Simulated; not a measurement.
# I6Rb2Sn, a composed functional: a self-consistent calculation at fixed positions

Program: an electronic-structure code (development build), plane waves with its own PAW datasets. The cell is a known structure type with other elements put in, then strained and with its atoms displaced. It was generated, and needn't be a real material.

## Input

Lengths are in Å, energies in eV and positions fractional. Keys for the starting density, mixing and convergence are left out.

```yaml
crystal:
  lattice:
    - [0.001856, 5.925384, 5.927452]
    - [5.929618, 0.000953, 5.928354]
    - [5.935234, 5.931903, -0.004663]
  atoms:
    - { symbol: I, position: [0.843667, 0.184018, 0.241627] }
    - { symbol: I, position: [0.218609, 0.795768, 0.252412] }
    - { symbol: I, position: [0.270012, 0.737822, 0.7743] }
    - { symbol: I, position: [0.724326, 0.225863, 0.748366] }
    - { symbol: I, position: [0.256631, 0.228597, 0.781623] }
    - { symbol: I, position: [0.749861, 0.815078, 0.218776] }
    - { symbol: Rb, position: [0.255869, 0.246021, 0.25923] }
    - { symbol: Rb, position: [0.75938, 0.726378, 0.743272] }
    - { symbol: Sn, position: [0.009353, 0.976565, 0.991578] }
kpoints:
  mp_grid: { grid: [3, 3, 3], shift: [0.0, 0.0, 0.0] }
magnetization:
  spin_polarized: false
scf:
  occupations: { method: fermi_dirac }
  lower_state_search: "off"
hamiltonian:
  pseudopotentials: { kind: paw }
  xc: { exchange: { b88: 0.71, rpw86: 0.29 }, correlation: lyp }
basis:
  ecutwfc: 420
```

## Result

- Free energy: -57865.8246 eV per cell, -6429.5361 eV per atom (its zero depends on the PAW datasets)
- Energy extrapolated to zero smearing: -57865.7936 eV per cell
- Valence electrons: 134
- k-points at the start of the run: 14
- Spin: not polarised

Electrons near each atom are the smooth valence density's integral over a sphere (radii in Å: I 1.40, Rb 1.40, Sn 1.40). The spheres may overlap, only waves up to 11 Å⁻¹ are summed, and the values aren't ionic charges.

| Atom | Electrons |
|---|---|
| I 1 | 15.16 |
| I 2 | 15.15 |
| I 3 | 15.12 |
| I 4 | 15.07 |
| I 5 | 15.09 |
| I 6 | 15.20 |
| Rb 7 | 7.41 |
| Rb 8 | 7.41 |
| Sn 9 | 12.30 |

Long-wave Fourier components of the smooth valence density, as the integral over the cell of the density times exp(-iG·r), in electrons:

| h k l | d, Å | Re | Im |
|---|---|---|---|
| 0 0 1 | 6.854 | 20.1 | 0.50 |
| 1 1 1 | 6.847 | 9.87 | 0.43 |
| 0 1 0 | 6.845 | 30.8 | 1.23 |
| 1 0 0 | 6.844 | 18.7 | -3.04 |
| 0 1 1 | 5.931 | 27.4 | -10.2 |
| 1 1 0 | 5.930 | 27.3 | 4.89 |
| 1 0 1 | 5.928 | 24.1 | -16.6 |
| 1 1 2 | 4.196 | -3.45 | 0.95 |
| 1 0 -1 | 4.195 | -1.63 | 10.7 |
| 0 1 -1 | 4.194 | -1.72 | 14.1 |
| 1 2 1 | 4.192 | -3.98 | 10.2 |
| 2 1 1 | 4.191 | -6.07 | -14.3 |
| 1 -1 0 | 4.190 | 1.95 | 6.48 |
| 0 1 2 | 3.579 | -0.65 | 1.16 |

This state isn't known to be the ground state.
